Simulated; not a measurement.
# K4C4Na2In2, revPBE: a self-consistent calculation at fixed positions

Program: an electronic-structure code (development build), plane waves with its own PAW datasets. The cell is a known structure type with other elements put in, then strained and with its atoms displaced. It was generated, and needn't be a real material.

## Input

Lengths are in Å, energies in eV and positions fractional. Keys for the starting density, mixing and convergence are left out.

```yaml
crystal:
  lattice:
    - [-0.055843, -0.002431, 6.335139]
    - [6.501274, 0.032853, -0.056025]
    - [3.31536, 7.342095, -3.198314]
  atoms:
    - { symbol: K, position: [0.827417, 0.408875, 0.651815] }
    - { symbol: K, position: [0.181557, 0.589879, 0.348935] }
    - { symbol: K, position: [0.678712, 0.056886, 0.352093] }
    - { symbol: K, position: [0.324133, 0.940739, 0.641096] }
    - { symbol: C, position: [0.601839, 0.623821, 0.198928] }
    - { symbol: C, position: [0.405756, 0.375401, 0.805785] }
    - { symbol: C, position: [0.89851, 0.808683, 0.80587] }
    - { symbol: C, position: [0.088533, 0.188277, 0.192904] }
    - { symbol: Na, position: [0.240637, 0.004779, 0.992771] }
    - { symbol: Na, position: [0.743962, 0.011696, 0.993157] }
    - { symbol: In, position: [0.744316, 0.508038, 0.999689] }
    - { symbol: In, position: [0.233473, 0.49871, 0.995835] }
kpoints:
  mp_grid: { grid: [3, 3, 3], shift: [0.5, 0.0, 0.0] }
magnetization:
  spin_polarized: false
scf:
  occupations: { method: fermi_dirac }
  lower_state_search: "off"
hamiltonian:
  pseudopotentials: { kind: paw }
  xc: revpbe
basis:
  ecutwfc: 420
```

## Result

- Free energy: -21341.9459 eV per cell, -1778.4955 eV per atom (its zero depends on the PAW datasets)
- Energy extrapolated to zero smearing: -21341.7698 eV per cell
- Valence electrons: 96
- k-points at the start of the run: 14
- Spin: not polarised

Electrons near each atom are the smooth valence density's integral over a sphere (radii in Å: K 1.40, C 1.06, Na 1.40, In 1.40). The spheres may overlap, only waves up to 11 Å⁻¹ are summed, and the values aren't ionic charges.

| Atom | Electrons |
|---|---|
| K 1 | 7.84 |
| K 2 | 7.84 |
| K 3 | 7.84 |
| K 4 | 7.84 |
| C 5 | 3.20 |
| C 6 | 3.21 |
| C 7 | 3.25 |
| C 8 | 3.23 |
| Na 9 | 8.31 |
| Na 10 | 8.32 |
| In 11 | 11.42 |
| In 12 | 11.41 |

Long-wave Fourier components of the smooth valence density, as its integral over the cell times exp(-iG·r), in electrons:

| h k l | d, Å | Re | Im |
|---|---|---|---|
| 0 0 1 | 7.324 | 26.4 | 0.85 |
| 0 1 1 | 5.964 | -7.16 | -0.43 |
| 0 1 0 | 5.920 | -7.05 | -0.30 |
| 1 0 -1 | 5.815 | 1.17 | 0.32 |
| 1 0 0 | 5.813 | 1.01 | 0.32 |
| 1 -1 -1 | 4.577 | -0.64 | -0.05 |
| 1 1 0 | 4.498 | -0.80 | -0.17 |
| 0 1 2 | 3.923 | -4.36 | 0.22 |
| 1 -1 -2 | 3.894 | 8.37 | -1.01 |
| 0 1 -1 | 3.885 | -5.91 | -0.76 |
| 1 0 -2 | 3.868 | 0.19 | -0.37 |
| 1 -1 0 | 3.868 | -8.55 | 0.47 |
| 1 0 1 | 3.866 | 1.12 | 0.46 |
| 1 1 1 | 3.844 | 7.11 | -0.23 |

This state isn't known to be the ground state.
